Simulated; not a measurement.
# Ag4Tl2S4, BLYP: a self-consistent calculation at fixed positions

Program: an electronic-structure code (development build), plane waves with its own PAW datasets. The cell is a known structure type with other elements put in, then strained and with its atoms displaced. It was generated, and needn't be a real material.

## Input

Lengths are in Å, energies in eV and positions fractional. Keys for the starting density, mixing and convergence are left out.

```yaml
crystal:
  lattice:
    - [4.098201, 0.009652, 0.007885]
    - [0.019128, 8.079009, -0.045147]
    - [-1.953254, -0.040102, 6.390625]
  atoms:
    - { symbol: Ag, position: [0.639501, 0.133104, 0.422312] }
    - { symbol: Ag, position: [0.389307, 0.642835, 0.077137] }
    - { symbol: Ag, position: [0.370897, 0.837625, 0.58938] }
    - { symbol: Ag, position: [0.597135, 0.343562, 0.902605] }
    - { symbol: Tl, position: [0.010278, 0.992036, 0.006407] }
    - { symbol: Tl, position: [0.016337, 0.497253, 0.494095] }
    - { symbol: S, position: [0.205755, 0.384845, 0.225973] }
    - { symbol: S, position: [0.810635, 0.86731, 0.26813] }
    - { symbol: S, position: [0.809211, 0.625684, 0.770428] }
    - { symbol: S, position: [0.18749, 0.127738, 0.730519] }
kpoints:
  mp_grid: { grid: [5, 3, 3], shift: [0.5, 0.0, 0.5] }
magnetization:
  spin_polarized: false
scf:
  occupations: { method: methfessel_paxton, width: 0.0613 }
  lower_state_search: "off"
hamiltonian:
  pseudopotentials: { kind: paw }
  xc: blyp
basis:
  ecutwfc: 420
```

## Result

- Free energy: -56991.6828 eV per cell, -5699.1683 eV per atom (its zero depends on the PAW datasets)
- Energy extrapolated to zero smearing: -56991.6824 eV per cell
- Valence electrons: 126
- k-points at the start of the run: 23
- Spin: not polarised

Electrons near each atom are the smooth valence density's integral over a sphere (radii in Å: Ag 1.40, Tl 1.40, S 1.32). The spheres may overlap, only waves up to 11 Å⁻¹ are summed, and the values aren't ionic charges.

| Atom | Electrons |
|---|---|
| Ag 1 | 17.99 |
| Ag 2 | 18.03 |
| Ag 3 | 18.00 |
| Ag 4 | 18.00 |
| Tl 5 | 11.40 |
| Tl 6 | 11.41 |
| S 7 | 5.37 |
| S 8 | 5.39 |
| S 9 | 5.33 |
| S 10 | 5.37 |

Long-wave Fourier components of the smooth valence density, as its integral over the cell times exp(-iG·r), in electrons:

| h k l | d, Å | Re | Im |
|---|---|---|---|
| 0 1 0 | 8.079 | -0.21 | 1.81 |
| 0 0 1 | 6.394 | -0.24 | 2.12 |
| 0 1 -1 | 5.041 | -15.8 | 0.53 |
| 0 1 1 | 4.987 | -13.6 | -1.02 |
| 0 2 0 | 4.039 | 0.22 | -1.17 |
| 1 0 0 | 3.921 | -20.5 | -1.91 |
| 1 0 -1 | 3.883 | -4.49 | 0.79 |
| 1 1 0 | 3.530 | 23.7 | 3.60 |
| 1 -1 0 | 3.526 | -19.3 | 3.41 |
| 1 1 -1 | 3.511 | 14.9 | -1.71 |
| 1 -1 -1 | 3.489 | 17.2 | -2.91 |
| 0 2 -1 | 3.432 | 13.3 | 5.95 |
| 0 2 1 | 3.398 | -14.2 | -4.25 |
| 0 0 2 | 3.197 | 28.4 | 0.34 |

This state isn't known to be the ground state.
